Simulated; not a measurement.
# Li6H4RhBe2Bi2, a composed functional: a self-consistent calculation at fixed positions

Program: an electronic-structure code (development build), plane waves with its own PAW datasets. The cell is a stack of two films. It was generated, and needn't be a real material.

## Input

Lengths are in Å, energies in eV and positions fractional. Keys for the starting density, mixing and convergence are left out.

```yaml
crystal:
  lattice:
    - [4.523433, 0.011913, -0.046807]
    - [-1.883319, 3.716387, 0.042217]
    - [-0.124707, 0.0746, 12.507554]
  atoms:
    - { symbol: Li, position: [0.325476, 0.709762, 0.269179] }
    - { symbol: Li, position: [0.894846, 0.997169, 0.357874] }
    - { symbol: Li, position: [0.119071, 0.105906, 0.119634] }
    - { symbol: Li, position: [0.557011, 0.821153, 0.035782] }
    - { symbol: H, position: [0.070286, 0.58469, 0.108181] }
    - { symbol: H, position: [0.509101, 0.306191, 0.056432] }
    - { symbol: H, position: [0.359534, 0.235098, 0.279048] }
    - { symbol: H, position: [0.931933, 0.507924, 0.33678] }
    - { symbol: Rh, position: [0.724798, 0.418463, 0.197448] }
    - { symbol: Be, position: [0.23669, 0.910554, 0.825224] }
    - { symbol: Be, position: [0.608415, 0.551984, 0.555618] }
    - { symbol: Li, position: [0.926529, 0.237217, 0.910422] }
    - { symbol: Li, position: [0.915162, 0.222279, 0.641239] }
    - { symbol: Bi, position: [0.297536, 0.918375, 0.494431] }
    - { symbol: Bi, position: [0.586787, 0.57237, 0.759391] }
kpoints:
  mp_grid: { grid: [5, 5, 2], shift: [0.0, 0.5, 0.5] }
magnetization:
  spin_polarized: true
scf:
  occupations: { method: cold, width: 0.1099 }
hamiltonian:
  pseudopotentials: { kind: paw }
  xc:
    exchange: { pbe: { weight: 1.0, kappa: 0.946, mu: 0.1381 } }
    correlation: lda
basis:
  ecutwfc: 420
```

## Result

- Free energy: -32584.7819 eV per cell, -2172.3188 eV per atom (its zero depends on the PAW datasets)
- Energy extrapolated to zero smearing: -32584.7815 eV per cell
- Valence electrons: 73
- k-points at the start of the run: 25
- Spin: collinear, with every site's spin moment under 0.01 μB

Electrons near each atom are the smooth valence density's integral over a sphere (radii in Å: Li 1.40, H 0.66, Rh 1.40, Be 1.31, Bi 1.40). The spheres may overlap, only waves up to 11 Å⁻¹ are summed, and the values aren't ionic charges.

| Atom | Electrons |
|---|---|
| Li 1 | 2.91 |
| Li 2 | 2.71 |
| Li 3 | 2.89 |
| Li 4 | 2.58 |
| H 5 | 0.66 |
| H 6 | 0.64 |
| H 7 | 0.66 |
| H 8 | 0.64 |
| Rh 9 | 16.27 |
| Be 10 | 1.54 |
| Be 11 | 1.74 |
| Li 12 | 2.52 |
| Li 13 | 2.63 |
| Bi 14 | 13.05 |
| Bi 15 | 13.03 |

Long-wave Fourier components of the smooth valence density, as its integral over the cell times exp(-iG·r), in electrons:

| h k l | d, Å | Re | Im |
|---|---|---|---|
| 0 0 1 | 12.505 | -4.72 | -6.24 |
| 0 0 2 | 6.253 | -12.1 | -7.85 |
| 0 0 3 | 4.168 | -19.2 | -2.94 |
| 1 0 0 | 4.040 | -10.5 | 8.03 |
| 1 0 -1 | 3.859 | -2.73 | 17.4 |
| 1 0 1 | 3.830 | 4.19 | 6.20 |
| 0 1 0 | 3.721 | -8.40 | 1.15 |
| 1 -1 0 | 3.684 | -1.52 | -13.9 |
| 0 1 1 | 3.579 | -17.5 | -5.60 |
| 1 -1 -1 | 3.557 | 15.7 | -8.53 |
| 0 1 -1 | 3.555 | -4.05 | -7.28 |
| 1 -1 1 | 3.511 | -5.12 | 15.1 |
| 1 0 -2 | 3.413 | -1.13 | -20.6 |
| 1 0 2 | 3.374 | 11.1 | -17.7 |

This state isn't known to be the ground state.
